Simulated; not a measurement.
# Pr2F2Te, PBE: a self-consistent calculation at fixed positions

Program: an electronic-structure code (development build), plane waves with its own PAW datasets. The cell is a known structure type with other elements put in, then strained and with its atoms displaced. It was generated, and needn't be a real material.

## Input

Lengths are in Å, energies in eV and positions fractional. Keys for the starting density, mixing and convergence are left out.

```yaml
crystal:
  lattice:
    - [0.031025, 4.1796, 0.016838]
    - [4.179473, 0.031025, -0.022841]
    - [2.141451, 2.078625, -6.654073]
  atoms:
    - { symbol: Pr, position: [0.346619, 0.323306, 0.322825] }
    - { symbol: Pr, position: [0.650375, 0.688512, 0.663539] }
    - { symbol: F, position: [0.259541, 0.737277, 0.507792] }
    - { symbol: F, position: [0.784915, 0.303639, 0.496877] }
    - { symbol: Te, position: [0.951571, 0.998393, 0.018479] }
kpoints:
  mp_grid: { grid: [5, 5, 3], shift: [0.0, 0.0, 0.0] }
magnetization:
  spin_polarized: false
scf:
  occupations: { method: fermi_dirac }
  lower_state_search: "off"
hamiltonian:
  pseudopotentials: { kind: paw }
  xc: pbe
basis:
  ecutwfc: 420
```

## Result

- Free energy: -22470.8422 eV per cell, -4494.1684 eV per atom (its zero depends on the PAW datasets)
- Energy extrapolated to zero smearing: -22470.3643 eV per cell
- Valence electrons: 56
- k-points at the start of the run: 38
- Spin: not polarised

Electrons near each atom are the smooth valence density's integral over a sphere (radii in Å: Pr 1.40, F 0.96, Te 1.40). The spheres may overlap, only waves up to 11 Å⁻¹ are summed, and the values aren't ionic charges.

| Atom | Electrons |
|---|---|
| Pr 1 | 10.50 |
| Pr 2 | 10.55 |
| F 3 | 6.78 |
| F 4 | 6.77 |
| Te 5 | 14.09 |

Long-wave Fourier components of the smooth valence density, as its integral over the cell times exp(-iG·r), in electrons:

| h k l | d, Å | Re | Im |
|---|---|---|---|
| 0 0 1 | 6.651 | -9.25 | -1.91 |
| 0 1 1 | 3.999 | 4.22 | -1.59 |
| 1 0 0 | 3.996 | 3.03 | 3.29 |
| 1 0 1 | 3.978 | 4.13 | 1.90 |
| 0 1 0 | 3.974 | 2.85 | 0.66 |
| 0 0 2 | 3.325 | 14.5 | -3.31 |
| 0 1 2 | 3.058 | 19.3 | -1.29 |
| 1 0 -1 | 3.054 | 19.0 | 3.66 |
| 1 0 2 | 3.029 | 21.0 | 1.77 |
| 0 1 -1 | 3.025 | 23.4 | -0.01 |
| 1 1 1 | 2.977 | 10.4 | 4.90 |
| 1 -1 0 | 2.933 | 8.97 | 3.28 |
| 1 1 2 | 2.720 | 13.6 | -2.48 |
| 1 1 0 | 2.715 | 12.5 | 0.14 |

This state isn't known to be the ground state.
